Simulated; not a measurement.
# KAlSe2Tl8, PBE: a self-consistent calculation at fixed positions

Program: an electronic-structure code (development build), plane waves with its own PAW datasets. The cell is a slab in vacuum. It was generated, and needn't be a real material.

## Input

Lengths are in Å, energies in eV and positions fractional. Keys for the starting density, mixing and convergence are left out.

```yaml
crystal:
  lattice:
    - [6.344172, 0.0, 0.0]
    - [-0.372831, 10.628531, 0.0]
    - [0.0, 0.0, 12.957252]
  atoms:
    - { symbol: K, position: [0.258024, 0.012422, 0.22012] }
    - { symbol: Al, position: [0.230839, 0.498047, 0.222488] }
    - { symbol: Se, position: [0.721034, 0.212102, 0.066649] }
    - { symbol: Se, position: [0.738586, 0.767669, 0.346209] }
    - { symbol: Tl, position: [0.763625, 0.017075, 0.099808] }
    - { symbol: Tl, position: [0.746203, 0.977423, 0.34484] }
    - { symbol: Tl, position: [0.104355, 0.306279, 0.360055] }
    - { symbol: Tl, position: [0.591834, 0.317169, 0.193795] }
    - { symbol: Tl, position: [0.037663, 0.298985, 0.056958] }
    - { symbol: Tl, position: [0.065732, 0.684318, 0.359627] }
    - { symbol: Tl, position: [0.108661, 0.688896, 0.068818] }
    - { symbol: Tl, position: [0.605309, 0.696142, 0.217665] }
kpoints:
  mp_grid: { grid: [3, 2, 1], shift: [0.0, 0.5, 0.0] }
magnetization:
  spin_polarized: false
scf:
  occupations: { method: fermi_dirac }
  lower_state_search: "off"
hamiltonian:
  pseudopotentials: { kind: paw }
  xc: pbe
basis:
  ecutwfc: 420
```

## Result

- Free energy: -104550.6583 eV per cell, -8712.5549 eV per atom (its zero depends on the PAW datasets)
- Energy extrapolated to zero smearing: -104550.5006 eV per cell
- Valence electrons: 148
- k-points at the start of the run: 3
- Spin: not polarised

Electrons near each atom are the smooth valence density's integral over a sphere (radii in Å: K 1.40, Al 1.40, Se 1.40, Tl 1.40). The spheres may overlap, only waves up to 11 Å⁻¹ are summed, and the values aren't ionic charges.

| Atom | Electrons |
|---|---|
| K 1 | 7.83 |
| Al 2 | 1.82 |
| Se 3 | 16.21 |
| Se 4 | 16.28 |
| Tl 5 | 11.62 |
| Tl 6 | 11.51 |
| Tl 7 | 11.20 |
| Tl 8 | 11.57 |
| Tl 9 | 11.56 |
| Tl 10 | 11.47 |
| Tl 11 | 11.18 |
| Tl 12 | 11.82 |

Long-wave Fourier components of the smooth valence density, as its integral over the cell times exp(-iG·r), in electrons:

| h k l | d, Å | Re | Im |
|---|---|---|---|
| 0 0 1 | 12.957 | 24.5 | -101 |
| 0 1 0 | 10.629 | 8.80 | -0.12 |
| 0 1 1 | 8.218 | 9.71 | -32.3 |
| 0 1 -1 | 8.218 | -5.50 | -19.2 |
| 0 0 2 | 6.479 | -12.4 | -6.52 |
| 1 0 0 | 6.340 | 17.0 | 33.2 |
| 1 0 1 | 5.695 | 23.1 | 4.56 |
| 1 0 -1 | 5.695 | -23.3 | 10.1 |
| 0 1 2 | 5.532 | -27.8 | -19.2 |
| 0 1 -2 | 5.532 | 26.1 | -15.7 |
| 1 -1 0 | 5.531 | -6.41 | 22.7 |
| 1 1 0 | 5.363 | -7.71 | 23.2 |
| 0 2 0 | 5.314 | -42.9 | -4.54 |
| 1 -1 1 | 5.087 | -14.5 | -4.22 |

This state isn't known to be the ground state.
